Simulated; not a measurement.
# Cr2Y4, PBE: a self-consistent calculation at fixed positions

Program: an electronic-structure code (development build), plane waves with its own PAW datasets. The cell is a known structure type with other elements put in, then strained and with its atoms displaced. It was generated, and needn't be a real material.

## Input

Lengths are in Å, energies in eV and positions fractional. Keys for the starting density, mixing and convergence are left out.

```yaml
crystal:
  lattice:
    - [0.01542, 5.307727, 0.011643]
    - [6.681103, -2.634846, -0.011386]
    - [2.90127, -0.005038, -6.154889]
  atoms:
    - { symbol: Cr, position: [0.799007, 0.622778, 0.637974] }
    - { symbol: Cr, position: [0.16627, 0.350611, 0.368078] }
    - { symbol: "Y", position: [0.122246, 0.293577, 0.908168] }
    - { symbol: "Y", position: [0.846665, 0.73806, 0.109992] }
    - { symbol: "Y", position: [0.539507, 0.036881, 0.739997] }
    - { symbol: "Y", position: [0.47151, 0.915668, 0.288321] }
kpoints:
  mp_grid: { grid: [4, 3, 3], shift: [0.0, 0.0, 0.0] }
magnetization:
  spin_polarized: false
scf:
  occupations: { method: fermi_dirac }
  lower_state_search: "off"
hamiltonian:
  pseudopotentials: { kind: paw }
  xc: pbe
basis:
  ecutwfc: 420
```

## Result

- Free energy: -22141.1331 eV per cell, -3690.1888 eV per atom (its zero depends on the PAW datasets)
- Energy extrapolated to zero smearing: -22140.7508 eV per cell
- Valence electrons: 72
- k-points at the start of the run: 19
- Spin: not polarised

Electrons near each atom are the smooth valence density's integral over a sphere (radii in Å: Cr 1.40, Y 1.40). The spheres may overlap, only waves up to 11 Å⁻¹ are summed, and the values aren't ionic charges.

| Atom | Electrons |
|---|---|
| Cr 1 | 12.69 |
| Cr 2 | 12.67 |
| Y 3 | 8.73 |
| Y 4 | 8.79 |
| Y 5 | 8.74 |
| Y 6 | 8.77 |

Long-wave Fourier components of the smooth valence density, as its integral over the cell times exp(-iG·r), in electrons:

| h k l | d, Å | Re | Im |
|---|---|---|---|
| 0 0 1 | 6.152 | -5.00 | -0.29 |
| 0 1 0 | 6.048 | -3.24 | 1.38 |
| 0 1 1 | 5.698 | 8.30 | -1.18 |
| 1 0 0 | 4.873 | 4.32 | 2.64 |
| 1 -1 0 | 4.848 | 4.64 | 5.11 |
| 1 -1 -1 | 4.180 | -8.39 | 2.56 |
| 1 0 1 | 4.177 | -8.35 | -1.22 |
| 0 1 -1 | 3.610 | 5.50 | 0.99 |
| 1 0 -1 | 3.541 | 13.6 | 1.47 |
| 1 -1 1 | 3.520 | 12.4 | -0.82 |
| 0 1 2 | 3.389 | 15.2 | -1.10 |
| 1 1 1 | 3.360 | 7.16 | 3.15 |
| 1 -2 -1 | 3.345 | 7.93 | -1.13 |
| 0 2 1 | 3.336 | 12.2 | 6.62 |

This state isn't known to be the ground state.
